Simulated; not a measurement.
# Ca3NPSr2Cl2, a composed functional: a self-consistent calculation at fixed positions

Program: an electronic-structure code (development build), plane waves with its own PAW datasets. The cell is a stack of two films. It was generated, and needn't be a real material.

## Input

Lengths are in Å, energies in eV and positions fractional. Keys for the starting density, mixing and convergence are left out.

```yaml
crystal:
  lattice:
    - [4.398095, 0.09143, -0.032664]
    - [0.09143, 4.496781, 0.011168]
    - [-0.083408, 0.028517, 11.243363]
  atoms:
    - { symbol: Ca, position: [0.374888, 0.811935, 0.111747] }
    - { symbol: Ca, position: [0.395391, 0.322129, 0.354354] }
    - { symbol: Ca, position: [0.867884, 0.312314, 0.11625] }
    - { symbol: "N", position: [0.374866, 0.300255, 0.122208] }
    - { symbol: P, position: [0.866256, 0.796346, 0.356988] }
    - { symbol: Sr, position: [0.760603, 0.439395, 0.622185] }
    - { symbol: Sr, position: [0.257639, 0.929781, 0.842547] }
    - { symbol: Cl, position: [0.257306, 0.944273, 0.615968] }
    - { symbol: Cl, position: [0.759865, 0.454363, 0.847551] }
kpoints:
  mp_grid: { grid: [4, 4, 2], shift: [0.0, 0.5, 0.5] }
magnetization:
  spin_polarized: false
scf:
  occupations: { method: gaussian, width: 0.0137 }
  lower_state_search: "off"
hamiltonian:
  pseudopotentials: { kind: paw }
  xc: { exchange: { rpw86: 0.59, rpbe: 0.41 }, correlation: pbe }
basis:
  ecutwfc: 420
```

## Result

- Free energy: -15967.8122 eV per cell, -1774.2014 eV per atom (its zero depends on the PAW datasets)
- Energy extrapolated to zero smearing: -15967.8120 eV per cell
- Valence electrons: 74
- k-points at the start of the run: 16
- Spin: not polarised

Electrons near each atom are the smooth valence density's integral over a sphere (radii in Å: Ca 1.40, N 1.02, P 1.39, Sr 1.40, Cl 1.28). The spheres may overlap, only waves up to 11 Å⁻¹ are summed, and the values aren't ionic charges.

| Atom | Electrons |
|---|---|
| Ca 1 | 8.75 |
| Ca 2 | 8.42 |
| Ca 3 | 8.77 |
| N 4 | 4.85 |
| P 5 | 4.29 |
| Sr 6 | 8.11 |
| Sr 7 | 8.14 |
| Cl 8 | 6.29 |
| Cl 9 | 6.30 |

Long-wave Fourier components of the smooth valence density, as its integral over the cell times exp(-iG·r), in electrons:

| h k l | d, Å | Re | Im |
|---|---|---|---|
| 0 0 1 | 11.242 | 6.43 | -3.11 |
| 0 0 2 | 5.621 | -4.59 | -10.1 |
| 0 1 0 | 4.494 | -3.79 | -6.85 |
| 1 0 0 | 4.395 | -6.65 | -4.80 |
| 0 1 1 | 4.181 | -4.70 | 2.83 |
| 0 1 -1 | 4.165 | 7.92 | -2.65 |
| 1 0 -1 | 4.114 | 2.81 | -7.60 |
| 1 0 1 | 4.073 | -3.90 | 2.62 |
| 0 0 3 | 3.747 | -4.91 | -8.07 |
| 0 1 2 | 3.519 | -1.98 | 1.90 |
| 0 1 -2 | 3.501 | 2.82 | -0.35 |
| 1 0 -2 | 3.488 | -0.75 | 1.09 |
| 1 0 2 | 3.437 | 2.06 | 0.43 |
| 1 1 0 | 3.209 | 6.24 | -16.7 |

This state isn't known to be the ground state.
